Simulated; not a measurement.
# Rh6CaBr4, a composed functional: a self-consistent calculation at fixed positions

Program: an electronic-structure code (development build), plane waves with its own PAW datasets. The cell is a known structure type with other elements put in, at an estimated volume. It was generated, and needn't be a real material.

## Input

Lengths are in Å, energies in eV and positions fractional. Keys for the starting density, mixing and convergence are left out.

```yaml
crystal:
  lattice:
    - [7.677494, 0.0, 0.0]
    - [-3.838747, 6.648906, 0.0]
    - [0.0, 0.0, 4.00347]
  atoms:
    - { symbol: Rh, position: [0.535, 0.465, 0.0] }
    - { symbol: Rh, position: [0.93, 0.465, 0.0] }
    - { symbol: Rh, position: [0.535, 0.07, 0.0] }
    - { symbol: Ca, position: [0.0, 0.0, 0.0] }
    - { symbol: Br, position: [0.812, 0.188, 0.5] }
    - { symbol: Br, position: [0.376, 0.188, 0.5] }
    - { symbol: Br, position: [0.812, 0.624, 0.5] }
    - { symbol: Br, position: [0.3333, 0.6667, 0.0] }
    - { symbol: Rh, position: [0.2002, 0.7998, 0.5] }
    - { symbol: Rh, position: [0.5996, 0.7998, 0.5] }
    - { symbol: Rh, position: [0.2002, 0.4004, 0.5] }
kpoints:
  mp_grid: { grid: [3, 3, 5], shift: [0.0, 0.0, 0.0] }
magnetization:
  spin_polarized: false
scf:
  occupations: { method: fermi_dirac, width: 0.1147 }
  lower_state_search: "off"
hamiltonian:
  pseudopotentials: { kind: paw }
  xc: { exchange: { pbe: 0.36, rpw86: 0.64 }, correlation: pbesol }
basis:
  ecutwfc: 420
```

## Result

- Free energy: -51712.6634 eV per cell, -4701.1512 eV per atom (its zero depends on the PAW datasets)
- Energy extrapolated to zero smearing: -51712.3546 eV per cell
- Valence electrons: 140
- k-points at the start of the run: 12
- Spin: not polarised

Electrons near each atom are the smooth valence density's integral over a sphere (radii in Å: Rh 1.40, Ca 1.40, Br 1.40). The spheres may overlap, only waves up to 11 Å⁻¹ are summed, and the values aren't ionic charges.

| Atom | Electrons |
|---|---|
| Rh 1 | 16.09 |
| Rh 2 | 16.09 |
| Rh 3 | 16.09 |
| Ca 4 | 8.39 |
| Br 5 | 6.24 |
| Br 6 | 6.23 |
| Br 7 | 6.23 |
| Br 8 | 6.27 |
| Rh 9 | 16.17 |
| Rh 10 | 16.16 |
| Rh 11 | 16.16 |

Long-wave Fourier components of the smooth valence density, as its integral over the cell times exp(-iG·r), in electrons:

| h k l | d, Å | Re | Im |
|---|---|---|---|
| 0 1 0 | 6.649 | -13.2 | 5.35 |
| 1 0 0 | 6.649 | -13.2 | -5.35 |
| 1 -1 0 | 6.649 | -13.2 | 5.35 |
| 0 0 1 | 4.003 | -1.47 | 0.00 |
| 1 1 0 | 3.839 | -8.01 | 0.00 |
| 1 -2 0 | 3.839 | -8.01 | 0.00 |
| 2 -1 0 | 3.839 | -8.01 | 0.00 |
| 0 1 1 | 3.430 | -5.84 | -19.0 |
| 0 1 -1 | 3.430 | -5.84 | -19.0 |
| 1 0 1 | 3.430 | -5.84 | 19.0 |
| 1 0 -1 | 3.430 | -5.84 | 19.0 |
| 1 -1 1 | 3.430 | -5.84 | -19.0 |
| 1 -1 -1 | 3.430 | -5.84 | -19.0 |
| 0 2 0 | 3.325 | 12.9 | 15.0 |

This state isn't known to be the ground state.
